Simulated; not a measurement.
# EuAu2Si2, PBE: a self-consistent calculation at fixed positions

Program: an electronic-structure code (development build), plane waves with its own PAW datasets. The cell is a known structure type with other elements put in, then strained and with its atoms displaced. It was generated, and needn't be a real material.

## Input

Lengths are in Å, energies in eV and positions fractional. Keys for the starting density, mixing and convergence are left out.

```yaml
crystal:
  lattice:
    - [0.058154, 4.641446, -0.026702]
    - [4.554989, 0.058154, -0.010223]
    - [2.318375, 2.380631, -5.19686]
  atoms:
    - { symbol: Eu, position: [0.021389, 0.94913, 0.003541] }
    - { symbol: Au, position: [0.725892, 0.209792, 0.493507] }
    - { symbol: Au, position: [0.307564, 0.741367, 0.469106] }
    - { symbol: Si, position: [0.318672, 0.39492, 0.281594] }
    - { symbol: Si, position: [0.659805, 0.640495, 0.728916] }
kpoints:
  mp_grid: { grid: [4, 4, 4], shift: [0.0, 0.5, 0.5] }
magnetization:
  spin_polarized: false
scf:
  occupations: { method: fermi_dirac }
  lower_state_search: "off"
hamiltonian:
  pseudopotentials: { kind: paw }
  xc: pbe
basis:
  ecutwfc: 420
```

## Result

- Free energy: -36331.9141 eV per cell, -7266.3828 eV per atom (its zero depends on the PAW datasets)
- Energy extrapolated to zero smearing: -36331.4552 eV per cell
- Valence electrons: 63
- k-points at the start of the run: 32
- Spin: not polarised

Electrons near each atom are the smooth valence density's integral over a sphere (radii in Å: Eu 1.40, Au 1.40, Si 1.40). The spheres may overlap, only waves up to 11 Å⁻¹ are summed, and the values aren't ionic charges.

| Atom | Electrons |
|---|---|
| Eu 1 | 14.64 |
| Au 2 | 17.98 |
| Au 3 | 18.00 |
| Si 4 | 3.45 |
| Si 5 | 3.22 |

Long-wave Fourier components of the smooth valence density, as its integral over the cell times exp(-iG·r), in electrons:

| h k l | d, Å | Re | Im |
|---|---|---|---|
| 0 0 1 | 5.178 | -18.9 | -4.03 |
| 1 0 1 | 4.253 | 14.1 | -2.00 |
| 1 0 0 | 4.216 | 2.71 | -1.00 |
| 0 1 1 | 4.175 | 8.67 | 3.75 |
| 0 1 0 | 4.162 | 11.4 | 4.62 |
| 1 1 1 | 3.292 | -11.1 | -2.56 |
| 1 -1 0 | 3.210 | -12.2 | 2.28 |
| 1 1 2 | 2.792 | 29.4 | 7.29 |
| 1 0 2 | 2.785 | 7.79 | -1.89 |
| 1 1 0 | 2.764 | 28.6 | 2.70 |
| 0 1 2 | 2.757 | 8.77 | 1.70 |
| 1 0 -1 | 2.754 | 17.1 | -2.40 |
| 0 1 -1 | 2.745 | 5.73 | 2.74 |
| 1 -1 1 | 2.734 | 29.1 | -7.05 |

This state isn't known to be the ground state.
